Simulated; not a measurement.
# O3Na, PBE: a self-consistent calculation at fixed positions

Program: an electronic-structure code (development build), plane waves with its own PAW datasets. The system is an isolated atom, molecule or cluster in a periodic box.

## Input

Lengths are in Å, energies in eV and positions fractional. Keys for the starting density, mixing and convergence are left out.

```yaml
crystal:
  lattice:
    - [14.796632, 0.0, 0.0]
    - [0.0, 14.119999, 0.0]
    - [0.0, 0.0, 13.226267]
  atoms:
    - { symbol: O, position: [0.610392372, 0.591722306, 0.564133947] }
    - { symbol: O, position: [0.389607628, 0.587301677, 0.544201616] }
    - { symbol: O, position: [0.510589654, 0.408277694, 0.453736157] }
    - { symbol: Na, position: [0.508921921, 0.565924939, 0.435866053] }
kpoints:
  mp_grid: { grid: [1, 1, 1], shift: [0.0, 0.0, 0.0] }
magnetization:
  spin_polarized: true
scf:
  occupations: { method: cold, width: 0.0383 }
hamiltonian:
  pseudopotentials: { kind: paw }
  xc: pbe
basis:
  ecutwfc: 420
```

## Result

- Free energy: -3175.7820 eV per cell, -793.9455 eV per atom (its zero depends on the PAW datasets)
- Energy extrapolated to zero smearing: -3175.7820 eV per cell
- Valence electrons: 27
- k-points at the start of the run: 1
- Spin: collinear
- Total spin moment of the cell: about 5.0 μB

Electrons near each atom are the smooth valence density's integral over a sphere (radii in Å: O 0.95, Na 1.40). The spheres may overlap, only waves up to 11 Å⁻¹ are summed, and the values aren't ionic charges. The spin moments are the program's own, from other spheres that don't overlap.

| Atom | Electrons | Spin moment, μB |
|---|---|---|
| O 1 | 5.14 | 1.49 |
| O 2 | 5.14 | 1.49 |
| O 3 | 5.15 | 1.46 |
| Na 4 | 8.36 | -0.01 |

Long-wave Fourier components of the smooth valence density, as its integral over the cell times exp(-iG·r), in electrons:

| h k l | d, Å | Re | Im |
|---|---|---|---|
| 1 0 0 | 14.797 | -23.8 | 0.87 |
| 0 1 0 | 14.120 | -23.0 | 6.48 |
| 0 0 1 | 13.226 | -24.9 | -0.87 |
| 1 1 0 | 10.215 | 20.3 | -5.60 |
| 1 -1 0 | 10.215 | 20.4 | 4.21 |
| 1 0 1 | 9.861 | 21.7 | 1.17 |
| 1 0 -1 | 9.861 | 22.1 | -2.45 |
| 0 1 1 | 9.653 | 19.4 | -4.92 |
| 0 1 -1 | 9.653 | 23.0 | -6.83 |
| 1 1 1 | 8.085 | -17.4 | 2.95 |
| 1 1 -1 | 8.085 | -20.1 | 6.93 |
| 1 -1 1 | 8.085 | -19.8 | -5.40 |
| 1 -1 -1 | 8.085 | -17.5 | -2.45 |
| 2 0 0 | 7.398 | 15.9 | -1.67 |

This state isn't known to be the ground state.
